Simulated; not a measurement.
# NiPt3, a composed functional: a self-consistent calculation at fixed positions

Program: an electronic-structure code (development build), plane waves with its own PAW datasets. The cell is a known structure type with other elements put in, then strained and with its atoms displaced. It was generated, and needn't be a real material.

## Input

Lengths are in Å, energies in eV and positions fractional. Keys for the starting density, mixing and convergence are left out.

```yaml
crystal:
  lattice:
    - [3.826787, -0.064361, 0.012845]
    - [-0.064361, 3.825956, -0.054213]
    - [0.012845, -0.054213, 3.84233]
  atoms:
    - { symbol: Ni, position: [0.049899, 0.028975, 0.03565] }
    - { symbol: Pt, position: [0.976856, 0.500502, 0.477787] }
    - { symbol: Pt, position: [0.501621, 0.01703, 0.450185] }
    - { symbol: Pt, position: [0.502226, 0.491902, 0.946636] }
kpoints:
  mp_grid: { grid: [5, 5, 5], shift: [0.5, 0.0, 0.5] }
magnetization:
  spin_polarized: false
scf:
  occupations: { method: methfessel_paxton, width: 0.0767 }
  lower_state_search: "off"
hamiltonian:
  pseudopotentials: { kind: paw }
  xc: { exchange: r2scan, correlation: pbe }
basis:
  ecutwfc: 500
```

## Result

- Free energy: -43448.9428 eV per cell, -10862.2357 eV per atom (its zero depends on the PAW datasets)
- Energy extrapolated to zero smearing: -43448.9429 eV per cell
- Valence electrons: 72
- k-points at the start of the run: 63
- Spin: not polarised

Electrons near each atom are the smooth valence density's integral over a sphere (radii in Å: Ni 1.38, Pt 1.40). The spheres may overlap, only waves up to 11 Å⁻¹ are summed, and the values aren't ionic charges.

| Atom | Electrons |
|---|---|
| Ni 1 | 17.91 |
| Pt 2 | 17.23 |
| Pt 3 | 17.26 |
| Pt 4 | 17.22 |

Long-wave Fourier components of the smooth valence density, as its integral over the cell times exp(-iG·r), in electrons:

| h k l | d, Å | Re | Im |
|---|---|---|---|
| 0 0 1 | 3.841 | 1.63 | -4.89 |
| 1 0 0 | 3.825 | 1.11 | -2.44 |
| 0 1 0 | 3.823 | 1.67 | -4.74 |
| 1 -1 0 | 2.751 | 3.08 | -4.81 |
| 0 1 -1 | 2.749 | 4.22 | 6.01 |
| 1 0 1 | 2.719 | 1.72 | -9.61 |
| 1 0 -1 | 2.702 | 3.15 | -0.96 |
| 0 1 1 | 2.672 | 2.94 | -9.40 |
| 1 1 0 | 2.660 | 1.79 | -5.99 |
| 1 -1 1 | 2.263 | 32.9 | 3.36 |
| 1 -1 -1 | 2.211 | 33.1 | -3.42 |
| 1 1 -1 | 2.203 | 32.3 | -8.32 |
| 1 1 1 | 2.171 | 29.4 | -1.27 |
| 0 0 2 | 1.921 | 24.3 | 4.41 |

This state isn't known to be the ground state.
